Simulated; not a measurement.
# TiLi2O2, PBE0: a self-consistent calculation at fixed positions

Program: an electronic-structure code (development build), plane waves with its own PAW datasets. The cell is a known structure type with other elements put in, at an estimated volume. It was generated, and needn't be a real material.

## Input

Lengths are in Å, energies in eV and positions fractional. Keys for the starting density, mixing and convergence are left out.

```yaml
crystal:
  lattice:
    - [0.0, 2.83727072, 0.0]
    - [3.82148423, 0.0, 0.0]
    - [1.91074212, 1.41863536, -4.60762978]
  atoms:
    - { symbol: Ti, position: [0.0, 0.5, 0.0], spin: 1.0 }
    - { symbol: Li, position: [0.293, 0.793, 0.414], spin: 0.0 }
    - { symbol: Li, position: [0.707, 0.207, 0.586], spin: 0.0 }
    - { symbol: O, position: [0.356, 0.356, 0.288], spin: 0.0 }
    - { symbol: O, position: [0.644, 0.644, 0.712], spin: 0.0 }
kpoints:
  mp_grid: { grid: [7, 5, 4], shift: [0, 0, 0] }
magnetization:
  spin_polarized: true
scf:
  occupations: { method: fermi_dirac }
hamiltonian:
  pseudopotentials: { kind: paw }
  xc: pbe0
basis:
  ecutwfc: 420
```

## Result

- Free energy: -4049.0821 eV per cell, -809.8164 eV per atom (its zero depends on the PAW datasets)
- Energy extrapolated to zero smearing: -4049.0821 eV per cell
- Valence electrons: 30
- k-points at the start of the run: 71
- Spin: collinear, with every site's spin moment under 0.01 μB

Electrons near each atom are the smooth valence density's integral over a sphere (radii in Å: Ti 1.40, Li 1.40, O 0.95). The spheres may overlap, only waves up to 11 Å⁻¹ are summed, and the values aren't ionic charges.

| Atom | Electrons |
|---|---|
| Ti 1 | 11.74 |
| Li 2 | 3.72 |
| Li 3 | 3.72 |
| O 4 | 5.84 |
| O 5 | 5.84 |

Long-wave Fourier components of the smooth valence density, as its integral over the cell times exp(-iG·r), in electrons:

| h k l | d, Å | Re | Im |
|---|---|---|---|
| 0 0 1 | 4.608 | 2.89 | 0.00 |
| 0 1 0 | 3.530 | -13.0 | 0.00 |
| 0 1 1 | 3.530 | -13.0 | 0.00 |
| 1 0 0 | 2.712 | 0.59 | 0.00 |
| 1 0 1 | 2.712 | 0.59 | 0.00 |
| 0 1 -1 | 2.394 | -1.32 | 0.00 |
| 0 1 2 | 2.394 | -1.32 | 0.00 |
| 0 0 2 | 2.304 | 0.88 | 0.00 |
| 1 1 1 | 2.278 | -1.63 | 0.00 |
| 1 -1 0 | 2.278 | -1.63 | 0.00 |
| 1 0 -1 | 2.084 | 13.4 | 0.00 |
| 1 0 2 | 2.084 | 13.4 | 0.00 |
| 1 1 0 | 2.042 | -3.79 | 0.00 |
| 1 1 2 | 2.042 | -3.79 | 0.00 |

This state isn't known to be the ground state. A hybrid can settle in a wrong state on a partly filled d or f shell, so these values are doubtful.
